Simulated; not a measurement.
# Ir8B8Y4, a composed functional: a self-consistent calculation at fixed positions

Program: an electronic-structure code (development build), plane waves with its own PAW datasets. The cell is strained, with displaced atoms. It was generated, and needn't be a real material.

## Input

Lengths are in Å, energies in eV and positions fractional. Keys for the starting density, mixing and convergence are left out.

```yaml
crystal:
  lattice:
    - [-5.527339, 4.721625, 5.871249]
    - [0.001339, -4.721586, 2.936855]
    - [5.529977, -0.000526, 2.938532]
  atoms:
    - { symbol: Ir, position: [0.365827, 0.113615, 0.36963] }
    - { symbol: Ir, position: [0.886206, 0.639768, 0.861356] }
    - { symbol: Ir, position: [0.244958, 0.01521, 0.745501] }
    - { symbol: Ir, position: [0.768119, 0.466774, 0.310185] }
    - { symbol: Ir, position: [0.116004, 0.369857, 0.119882] }
    - { symbol: Ir, position: [0.641885, 0.837955, 0.66076] }
    - { symbol: Ir, position: [0.256057, 0.512251, 0.728673] }
    - { symbol: Ir, position: [0.764669, 0.031877, 0.245701] }
    - { symbol: B, position: [0.230468, 0.358102, 0.507388] }
    - { symbol: B, position: [0.727259, 0.841394, 0.963394] }
    - { symbol: B, position: [0.410663, 0.814715, 0.675281] }
    - { symbol: B, position: [0.907175, 0.310705, 0.153793] }
    - { symbol: B, position: [0.27021, 0.173351, 0.025386] }
    - { symbol: B, position: [0.785082, 0.664662, 0.499243] }
    - { symbol: B, position: [0.104555, 0.679658, 0.880925] }
    - { symbol: B, position: [0.610551, 0.213112, 0.361844] }
    - { symbol: "Y", position: [0.056021, 0.79664, 0.287763] }
    - { symbol: "Y", position: [0.581061, 0.344086, 0.80361] }
    - { symbol: "Y", position: [0.459367, 0.668999, 0.219548] }
    - { symbol: "Y", position: [0.944159, 0.188017, 0.680407] }
kpoints:
  mp_grid: { grid: [2, 4, 3], shift: [0.5, 0.0, 0.5] }
magnetization:
  spin_polarized: false
scf:
  occupations: { method: methfessel_paxton, width: 0.2387 }
  lower_state_search: "off"
hamiltonian:
  pseudopotentials: { kind: paw }
  xc: { exchange: r2scan, correlation: pbe }
basis:
  ecutwfc: 500
```

## Result

- Free energy: -112273.7187 eV per cell, -5613.6859 eV per atom (its zero depends on the PAW datasets)
- Energy extrapolated to zero smearing: -112273.7223 eV per cell
- Valence electrons: 204
- k-points at the start of the run: 12
- Spin: not polarised

Electrons near each atom are the smooth valence density's integral over a sphere (radii in Å: Ir 1.40, B 1.15, Y 1.40). The spheres may overlap, only waves up to 11 Å⁻¹ are summed, and the values aren't ionic charges.

| Atom | Electrons |
|---|---|
| Ir 1 | 16.20 |
| Ir 2 | 16.48 |
| Ir 3 | 16.35 |
| Ir 4 | 16.82 |
| Ir 5 | 16.51 |
| Ir 6 | 16.51 |
| Ir 7 | 16.59 |
| Ir 8 | 16.42 |
| B 9 | 3.55 |
| B 10 | 3.12 |
| B 11 | 3.01 |
| B 12 | 3.35 |
| B 13 | 3.04 |
| B 14 | 3.55 |
| B 15 | 3.26 |
| B 16 | 3.02 |
| Y 17 | 8.76 |
| Y 18 | 8.77 |
| Y 19 | 8.69 |
| Y 20 | 8.83 |

Long-wave Fourier components of the smooth valence density, as its integral over the cell times exp(-iG·r), in electrons:

| h k l | d, Å | Re | Im |
|---|---|---|---|
| 1 0 0 | 9.091 | 7.13 | 2.58 |
| 0 0 1 | 5.930 | -5.95 | 3.13 |
| 1 0 -1 | 5.529 | 2.38 | 0.43 |
| 0 1 0 | 5.381 | -4.45 | -2.19 |
| 1 -1 0 | 4.721 | 1.35 | 0.12 |
| 0 1 1 | 4.548 | -33.9 | -0.86 |
| 1 0 1 | 4.547 | 34.7 | -4.88 |
| 1 1 0 | 4.545 | -31.3 | -4.17 |
| 2 0 0 | 4.545 | -37.1 | 3.14 |
| 1 -1 -1 | 4.434 | 0.02 | -5.35 |
| 2 0 -1 | 4.043 | 3.08 | -1.80 |
| 1 1 1 | 3.778 | -2.23 | 1.03 |
| 2 -1 -1 | 3.591 | 13.5 | -4.01 |
| 0 1 -1 | 3.590 | 0.78 | 2.76 |

This state isn't known to be the ground state.
